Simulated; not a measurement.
# RuYBa2O6, r2SCAN: a self-consistent calculation at fixed positions

Program: an electronic-structure code (development build), plane waves with its own PAW datasets. The cell is a known structure type with other elements put in, at an estimated volume. It was generated, and needn't be a real material.

## Input

Lengths are in Å, energies in eV and positions fractional. Keys for the starting density, mixing and convergence are left out.

```yaml
crystal:
  lattice:
    - [0.0, 4.17040747, 4.17040747]
    - [4.17040747, 0.0, 4.17040747]
    - [4.17040747, 4.17040747, 0.0]
  atoms:
    - { symbol: Ru, position: [0.0, 0.0, 0.0], spin: 3.0 }
    - { symbol: "Y", position: [0.5, 0.5, 0.5] }
    - { symbol: Ba, position: [0.25, 0.25, 0.25] }
    - { symbol: Ba, position: [0.75, 0.75, 0.75] }
    - { symbol: O, position: [0.767359966, 0.232640034, 0.232640034] }
    - { symbol: O, position: [0.232640034, 0.767359966, 0.767359966] }
    - { symbol: O, position: [0.232640034, 0.767359966, 0.232640034] }
    - { symbol: O, position: [0.767359966, 0.232640034, 0.767359966] }
    - { symbol: O, position: [0.232640034, 0.232640034, 0.767359966] }
    - { symbol: O, position: [0.767359966, 0.767359966, 0.232640034] }
kpoints:
  mp_grid: { grid: [4, 4, 4], shift: [0.0, 0.0, 0.0] }
magnetization:
  spin_polarized: true
scf:
  occupations: { method: fermi_dirac, width: 0.0443 }
hamiltonian:
  pseudopotentials: { kind: paw }
  xc: r2scan
basis:
  ecutwfc: 500
```

## Result

- Free energy: -25102.7255 eV per cell, -2510.2726 eV per atom (its zero depends on the PAW datasets)
- Energy extrapolated to zero smearing: -25102.7255 eV per cell
- Valence electrons: 83
- k-points at the start of the run: 8
- Spin: collinear
- Total spin moment of the cell: about 3.0 μB

Electrons near each atom are the smooth valence density's integral over a sphere (radii in Å: Ru 1.40, Y 1.40, Ba 1.40, O 0.95). The spheres may overlap, only waves up to 11 Å⁻¹ are summed, and the values aren't ionic charges. The spin moments are the program's own, from other spheres that don't overlap.

| Atom | Electrons | Spin moment, μB |
|---|---|---|
| Ru 1 | 15.92 | 1.58 |
| Y 2 | 9.14 | 0.00 |
| Ba 3 | 7.36 | 0.01 |
| Ba 4 | 7.36 | 0.01 |
| O 5 | 5.74 | 0.12 |
| O 6 | 5.74 | 0.12 |
| O 7 | 5.74 | 0.12 |
| O 8 | 5.74 | 0.12 |
| O 9 | 5.74 | 0.12 |
| O 10 | 5.74 | 0.12 |

Long-wave Fourier components of the smooth valence density, as its integral over the cell times exp(-iG·r), in electrons:

| h k l | d, Å | Re | Im |
|---|---|---|---|
| 0 0 1 | 4.816 | 8.36 | 0.00 |
| 0 1 0 | 4.816 | 8.36 | 0.00 |
| 1 0 0 | 4.816 | 8.36 | 0.00 |
| 1 1 1 | 4.816 | 8.36 | 0.00 |
| 0 1 1 | 4.170 | 18.8 | 0.00 |
| 1 0 1 | 4.170 | 18.8 | 0.00 |
| 1 1 0 | 4.170 | 18.8 | 0.00 |
| 0 1 -1 | 2.949 | 12.4 | 0.00 |
| 1 0 -1 | 2.949 | 12.4 | 0.00 |
| 1 1 2 | 2.949 | 12.4 | 0.00 |
| 1 2 1 | 2.949 | 12.4 | 0.00 |
| 1 -1 0 | 2.949 | 12.4 | 0.00 |
| 2 1 1 | 2.949 | 12.4 | 0.00 |
| 0 1 2 | 2.515 | 2.78 | 0.00 |

This state isn't known to be the ground state.
